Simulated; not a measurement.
# Pr2Cr4S8, PBE: a self-consistent calculation at fixed positions

Program: an electronic-structure code (development build), plane waves with its own PAW datasets. The cell is a known structure type with other elements put in, then strained and with its atoms displaced. It was generated, and needn't be a real material.

## Input

Lengths are in Å, energies in eV and positions fractional. Keys for the starting density, mixing and convergence are left out.

```yaml
crystal:
  lattice:
    - [0.017774, 5.354683, 5.290295]
    - [5.41724, 0.08757, 5.220499]
    - [5.530527, 5.398174, -0.025717]
  atoms:
    - { symbol: Pr, position: [0.151583, 0.061168, 0.171108] }
    - { symbol: Pr, position: [0.854851, 0.812652, 0.916763] }
    - { symbol: Cr, position: [0.530067, 0.484773, 0.488495] }
    - { symbol: Cr, position: [0.999296, 0.504185, 0.516721] }
    - { symbol: Cr, position: [0.535983, 0.491135, 0.011155] }
    - { symbol: Cr, position: [0.50135, 0.985641, 0.478184] }
    - { symbol: S, position: [0.27519, 0.268157, 0.262574] }
    - { symbol: S, position: [0.272747, 0.738163, 0.782582] }
    - { symbol: S, position: [0.243963, 0.269972, 0.77265] }
    - { symbol: S, position: [0.68994, 0.342194, 0.724887] }
    - { symbol: S, position: [0.697454, 0.204951, 0.30652] }
    - { symbol: S, position: [0.671414, 0.745817, 0.774289] }
    - { symbol: S, position: [0.253862, 0.679995, 0.267206] }
    - { symbol: S, position: [0.691288, 0.77137, 0.292712] }
kpoints:
  mp_grid: { grid: [3, 3, 3], shift: [0.0, 0.5, 0.5] }
magnetization:
  spin_polarized: false
scf:
  occupations: { method: fermi_dirac }
  lower_state_search: "off"
hamiltonian:
  pseudopotentials: { kind: paw }
  xc: pbe
basis:
  ecutwfc: 420
```

## Result

- Free energy: -34600.7586 eV per cell, -2471.4828 eV per atom (its zero depends on the PAW datasets)
- Energy extrapolated to zero smearing: -34599.9978 eV per cell
- Valence electrons: 130
- k-points at the start of the run: 14
- Spin: not polarised

Electrons near each atom are the smooth valence density's integral over a sphere (radii in Å: Pr 1.40, Cr 1.40, S 1.32). The spheres may overlap, only waves up to 11 Å⁻¹ are summed, and the values aren't ionic charges.

| Atom | Electrons |
|---|---|
| Pr 1 | 10.67 |
| Pr 2 | 10.61 |
| Cr 3 | 13.20 |
| Cr 4 | 12.97 |
| Cr 5 | 13.43 |
| Cr 6 | 13.53 |
| S 7 | 5.37 |
| S 8 | 5.30 |
| S 9 | 5.30 |
| S 10 | 5.40 |
| S 11 | 5.44 |
| S 12 | 5.60 |
| S 13 | 5.59 |
| S 14 | 5.59 |

Long-wave Fourier components of the smooth valence density, as its integral over the cell times exp(-iG·r), in electrons:

| h k l | d, Å | Re | Im |
|---|---|---|---|
| 0 0 1 | 6.249 | -13.3 | -5.77 |
| 1 1 1 | 6.211 | 14.7 | -2.89 |
| 1 0 0 | 6.186 | -21.3 | 3.52 |
| 0 1 0 | 6.078 | -16.0 | 5.65 |
| 0 1 1 | 5.463 | -1.17 | -3.21 |
| 1 0 1 | 5.331 | -1.64 | 1.76 |
| 1 1 0 | 5.268 | -3.11 | -3.34 |
| 1 1 2 | 3.863 | -14.4 | -3.80 |
| 1 0 -1 | 3.826 | 14.7 | -2.53 |
| 1 -1 0 | 3.770 | 13.6 | -8.06 |
| 2 1 1 | 3.763 | -14.8 | -3.29 |
| 1 2 1 | 3.758 | -14.2 | 1.51 |
| 0 1 -1 | 3.731 | 11.9 | 13.1 |
| 0 1 2 | 3.312 | -28.1 | 6.02 |

This state isn't known to be the ground state.
